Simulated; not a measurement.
# Cl8Sr2F3, r2SCAN: a self-consistent calculation at fixed positions

Program: an electronic-structure code (development build), plane waves with its own PAW datasets. The cell is a known structure type with other elements put in, at an estimated volume. It was generated, and needn't be a real material.

## Input

Lengths are in Å, energies in eV and positions fractional. Keys for the starting density, mixing and convergence are left out.

```yaml
crystal:
  lattice:
    - [7.054471, 0.0, 0.0]
    - [-3.527235, 6.109357, 0.0]
    - [-3.527235, 2.036452, 6.831797]
  atoms:
    - { symbol: Cl, position: [0.4185, 0.5815, 0.2555] }
    - { symbol: Cl, position: [0.0923, 0.9077, 0.7723] }
    - { symbol: Cl, position: [0.0923, 0.4123, 0.7723] }
    - { symbol: Cl, position: [0.5877, 0.9077, 0.7723] }
    - { symbol: Sr, position: [0.1581, 0.8419, 0.4743] }
    - { symbol: Sr, position: [0.8301, 0.1699, 0.4902] }
    - { symbol: Cl, position: [0.6032, 0.3968, 0.8095] }
    - { symbol: Cl, position: [0.9007, 0.5941, 0.2073] }
    - { symbol: Cl, position: [0.4059, 0.0993, 0.2073] }
    - { symbol: Cl, position: [0.9007, 0.0993, 0.2073] }
    - { symbol: F, position: [0.4762, 0.9524, 0.0] }
    - { symbol: F, position: [0.0476, 0.5238, 0.0] }
    - { symbol: F, position: [0.4762, 0.5238, 0.0] }
kpoints:
  mp_grid: { grid: [3, 3, 3], shift: [0.0, 0.0, 0.0] }
magnetization:
  spin_polarized: false
scf:
  occupations: { method: fermi_dirac, width: 0.0194 }
  lower_state_search: "off"
hamiltonian:
  pseudopotentials: { kind: paw }
  xc: r2scan
basis:
  ecutwfc: 500
```

## Result

- Free energy: -18207.6740 eV per cell, -1400.5903 eV per atom (its zero depends on the PAW datasets)
- Energy extrapolated to zero smearing: -18207.6563 eV per cell
- Valence electrons: 97
- k-points at the start of the run: 10
- Spin: not polarised

Electrons near each atom are the smooth valence density's integral over a sphere (radii in Å: Cl 1.28, Sr 1.40, F 0.96). The spheres may overlap, only waves up to 11 Å⁻¹ are summed, and the values aren't ionic charges.

| Atom | Electrons |
|---|---|
| Cl 1 | 5.83 |
| Cl 2 | 6.08 |
| Cl 3 | 6.08 |
| Cl 4 | 6.08 |
| Sr 5 | 8.09 |
| Sr 6 | 8.08 |
| Cl 7 | 5.83 |
| Cl 8 | 6.11 |
| Cl 9 | 6.11 |
| Cl 10 | 6.11 |
| F 11 | 6.46 |
| F 12 | 6.46 |
| F 13 | 6.46 |

Long-wave Fourier components of the smooth valence density, as its integral over the cell times exp(-iG·r), in electrons:

| h k l | d, Å | Re | Im |
|---|---|---|---|
| 0 0 1 | 6.832 | 13.5 | -1.77 |
| 0 1 0 | 5.855 | 1.02 | 2.68 |
| 1 0 0 | 5.855 | 1.02 | -2.68 |
| 1 -1 -1 | 5.855 | 1.01 | 2.68 |
| 0 1 1 | 5.248 | -13.7 | 2.46 |
| 1 0 -1 | 5.248 | -13.7 | -2.46 |
| 1 -1 0 | 5.248 | -13.7 | 2.46 |
| 0 1 -1 | 3.926 | -11.9 | 2.26 |
| 1 0 1 | 3.926 | -11.9 | -2.26 |
| 1 -1 -2 | 3.926 | -11.9 | 2.26 |
| 1 1 0 | 3.527 | 6.30 | 0.00 |
| 1 -2 -1 | 3.527 | 6.30 | -0.01 |
| 2 -1 -1 | 3.527 | 6.30 | -0.01 |
| 0 0 2 | 3.416 | -2.09 | 2.40 |

This state isn't known to be the ground state.
